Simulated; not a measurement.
# Si2S2Hf2, r2SCAN: a self-consistent calculation at fixed positions

Program: an electronic-structure code (development build), plane waves with its own PAW datasets. The cell is strained, with displaced atoms. It was generated, and needn't be a real material.

## Input

Lengths are in Å, energies in eV and positions fractional. Keys for the starting density, mixing and convergence are left out.

```yaml
crystal:
  lattice:
    - [3.42192, -0.013398, -0.035432]
    - [-0.013398, 3.327992, 0.085026]
    - [-0.080526, 0.19324, 7.916449]
  atoms:
    - { symbol: Si, position: [0.040537, 0.999014, 0.003206] }
    - { symbol: Si, position: [0.475415, 0.519904, 0.005277] }
    - { symbol: S, position: [0.012896, 0.495193, 0.619113] }
    - { symbol: S, position: [0.489015, 0.979422, 0.380315] }
    - { symbol: Hf, position: [0.035614, 0.502176, 0.258598] }
    - { symbol: Hf, position: [0.484146, 0.023373, 0.739553] }
kpoints:
  mp_grid: { grid: [5, 5, 3], shift: [0.0, 0.0, 0.0] }
magnetization:
  spin_polarized: false
scf:
  occupations: { method: fermi_dirac }
  lower_state_search: "off"
hamiltonian:
  pseudopotentials: { kind: paw }
  xc: r2scan
basis:
  ecutwfc: 500
```

## Result

- Free energy: -34561.9922 eV per cell, -5760.3320 eV per atom (its zero depends on the PAW datasets)
- Energy extrapolated to zero smearing: -34561.9725 eV per cell
- Valence electrons: 72
- k-points at the start of the run: 38
- Spin: not polarised

Electrons near each atom are the smooth valence density's integral over a sphere (radii in Å: Si 1.40, S 1.32, Hf 1.40). The spheres may overlap, only waves up to 11 Å⁻¹ are summed, and the values aren't ionic charges.

| Atom | Electrons |
|---|---|
| Si 1 | 4.15 |
| Si 2 | 4.15 |
| S 3 | 5.67 |
| S 4 | 5.66 |
| Hf 5 | 24.37 |
| Hf 6 | 24.29 |

Long-wave Fourier components of the smooth valence density, as the integral over the cell of the density times exp(-iG·r), in electrons:

| h k l | d, Å | Re | Im |
|---|---|---|---|
| 0 0 1 | 7.908 | -3.94 | -0.22 |
| 0 0 2 | 3.954 | -35.8 | -0.68 |
| 1 0 0 | 3.421 | -0.40 | -7.29 |
| 0 1 0 | 3.325 | -0.23 | -1.95 |
| 1 0 -1 | 3.163 | 2.41 | 31.6 |
| 0 1 1 | 3.121 | 3.03 | 31.8 |
| 1 0 1 | 3.117 | -1.99 | -31.2 |
| 0 1 -1 | 3.012 | -3.28 | -30.9 |
| 0 0 3 | 2.636 | 9.48 | -0.01 |
| 1 0 -2 | 2.614 | 0.13 | 5.15 |
| 0 1 2 | 2.610 | -0.45 | 2.64 |
| 1 0 2 | 2.562 | 0.39 | 4.32 |
| 0 1 -2 | 2.485 | 0.82 | 2.01 |
| 1 -1 0 | 2.393 | -30.8 | -0.23 |

This state isn't known to be the ground state.
